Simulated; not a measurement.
# K2SbAgBr6, B3LYP: a self-consistent calculation at fixed positions

Program: an electronic-structure code (development build), plane waves with its own PAW datasets. The cell is a known structure type with other elements put in, then strained and with its atoms displaced. It was generated, and needn't be a real material.

## Input

Lengths are in Å, energies in eV and positions fractional. Keys for the starting density, mixing and convergence are left out.

```yaml
crystal:
  lattice:
    - [-0.035274, 5.18826, 5.375946]
    - [5.379271, 0.002926, 5.337746]
    - [5.473277, 5.244066, -0.09108]
  atoms:
    - { symbol: K, position: [0.282606, 0.20467, 0.281116] }
    - { symbol: K, position: [0.759949, 0.762269, 0.688269] }
    - { symbol: Sb, position: [0.975402, 0.99369, 0.032893] }
    - { symbol: Ag, position: [0.521274, 0.48681, 0.477342] }
    - { symbol: Br, position: [0.708374, 0.255597, 0.266108] }
    - { symbol: Br, position: [0.241576, 0.729928, 0.262733] }
    - { symbol: Br, position: [0.23402, 0.759748, 0.793555] }
    - { symbol: Br, position: [0.714003, 0.269349, 0.733831] }
    - { symbol: Br, position: [0.212031, 0.293268, 0.757224] }
    - { symbol: Br, position: [0.787241, 0.727708, 0.222248] }
kpoints:
  mp_grid: { grid: [2, 2, 2], shift: [0, 0, 0] }
magnetization:
  spin_polarized: false
scf:
  occupations: { method: methfessel_paxton, width: 0.0665 }
hamiltonian:
  pseudopotentials: { kind: paw }
  xc: b3lyp
basis:
  ecutwfc: 420
```

## Result

The hybrid ran on the mesh above. Its free energy and density were then corrected to a 3×3×3 mesh, by adding the change that a BLYP run showed between the two meshes.

- Free energy: -33963.4371 eV per cell, -3396.3437 eV per atom (its zero depends on the PAW datasets)
- Valence electrons: 94
- k-points at the start of the run: 8
- Spin: not polarised

Electrons near each atom are the smooth valence density's integral over a sphere (radii in Å: K 1.40, Sb 1.40, Ag 1.40, Br 1.40). The spheres may overlap, only waves up to 11 Å⁻¹ are summed, and the values aren't ionic charges.

| Atom | Electrons |
|---|---|
| K 1 | 7.78 |
| K 2 | 7.78 |
| Sb 3 | 13.04 |
| Ag 4 | 18.26 |
| Br 5 | 6.26 |
| Br 6 | 6.21 |
| Br 7 | 6.16 |
| Br 8 | 6.24 |
| Br 9 | 6.13 |
| Br 10 | 6.22 |

Long-wave Fourier components of the smooth valence density, as its integral over the cell times exp(-iG·r), in electrons:

| h k l | d, Å | Re | Im |
|---|---|---|---|
| 0 0 1 | 6.270 | -7.47 | -5.34 |
| 1 0 0 | 6.182 | -4.53 | 4.02 |
| 1 1 1 | 6.132 | -0.98 | -1.78 |
| 0 1 0 | 6.128 | -5.21 | -0.66 |
| 0 1 1 | 5.442 | 24.9 | 1.43 |
| 1 1 0 | 5.401 | 24.8 | 5.57 |
| 1 0 1 | 5.214 | 25.8 | -0.90 |
| 1 0 -1 | 3.880 | 27.9 | -4.55 |
| 1 2 1 | 3.789 | 28.5 | 7.37 |
| 1 1 2 | 3.786 | 27.0 | 3.92 |
| 0 1 -1 | 3.770 | 27.0 | 3.95 |
| 1 -1 0 | 3.745 | 27.0 | -7.03 |
| 2 1 1 | 3.733 | 28.1 | -1.31 |
| 0 1 2 | 3.301 | 1.51 | -6.36 |

This state isn't known to be the ground state.
